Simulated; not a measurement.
# CsN3, a composed functional: a self-consistent calculation at fixed positions

Program: an electronic-structure code (development build), plane waves with its own PAW datasets. The system is an isolated atom, molecule or cluster in a periodic box.

## Input

Lengths are in Å, energies in eV and positions fractional. Keys for the starting density, mixing and convergence are left out.

```yaml
crystal:
  lattice:
    - [15.933171, 0.0, 0.0]
    - [0.0, 16.43029, 0.0]
    - [0.0, 0.0, 12.568604]
  atoms:
    - { symbol: Cs, position: [0.538095154, 0.493912401, 0.506824496] }
    - { symbol: "N", position: [0.359603442, 0.491710108, 0.53673877] }
    - { symbol: "N", position: [0.629851028, 0.651276799, 0.544132086] }
    - { symbol: "N", position: [0.640396558, 0.348723201, 0.455867914] }
kpoints:
  mp_grid: { grid: [1, 1, 1], shift: [0.0, 0.0, 0.0] }
magnetization:
  spin_polarized: false
scf:
  occupations: { method: methfessel_paxton, width: 0.0453 }
  lower_state_search: "off"
hamiltonian:
  pseudopotentials: { kind: paw }
  xc: { exchange: r2scan, correlation: pbe }
basis:
  ecutwfc: 500
```

## Result

- Free energy: -6817.1291 eV per cell, -1704.2823 eV per atom (its zero depends on the PAW datasets)
- Energy extrapolated to zero smearing: -6817.1248 eV per cell
- Valence electrons: 24
- k-points at the start of the run: 1
- Spin: not polarised

Electrons near each atom are the smooth valence density's integral over a sphere (radii in Å: Cs 1.40, N 1.02). The spheres may overlap, only waves up to 11 Å⁻¹ are summed, and the values aren't ionic charges.

| Atom | Electrons |
|---|---|
| Cs 1 | 6.66 |
| N 2 | 4.13 |
| N 3 | 4.11 |
| N 4 | 4.12 |

Long-wave Fourier components of the smooth valence density, as its integral over the cell times exp(-iG·r), in electrons:

| h k l | d, Å | Re | Im |
|---|---|---|---|
| 0 1 0 | 16.430 | -19.1 | -0.58 |
| 1 0 0 | 15.933 | -17.8 | 5.63 |
| 0 0 1 | 12.569 | -22.5 | 1.50 |
| 1 1 0 | 11.438 | 14.6 | -2.08 |
| 1 -1 0 | 11.438 | 14.5 | -2.59 |
| 0 1 1 | 9.983 | 15.8 | -0.92 |
| 0 1 -1 | 9.983 | 20.1 | 2.01 |
| 1 0 1 | 9.868 | 17.6 | -6.33 |
| 1 0 -1 | 9.868 | 15.9 | -4.12 |
| 1 1 1 | 8.460 | -13.2 | 1.30 |
| 1 1 -1 | 8.460 | -14.3 | 2.54 |
| 1 -1 1 | 8.460 | -15.9 | 5.14 |
| 1 -1 -1 | 8.460 | -11.5 | -0.34 |
| 0 2 0 | 8.215 | 8.92 | 1.07 |

This state isn't known to be the ground state.
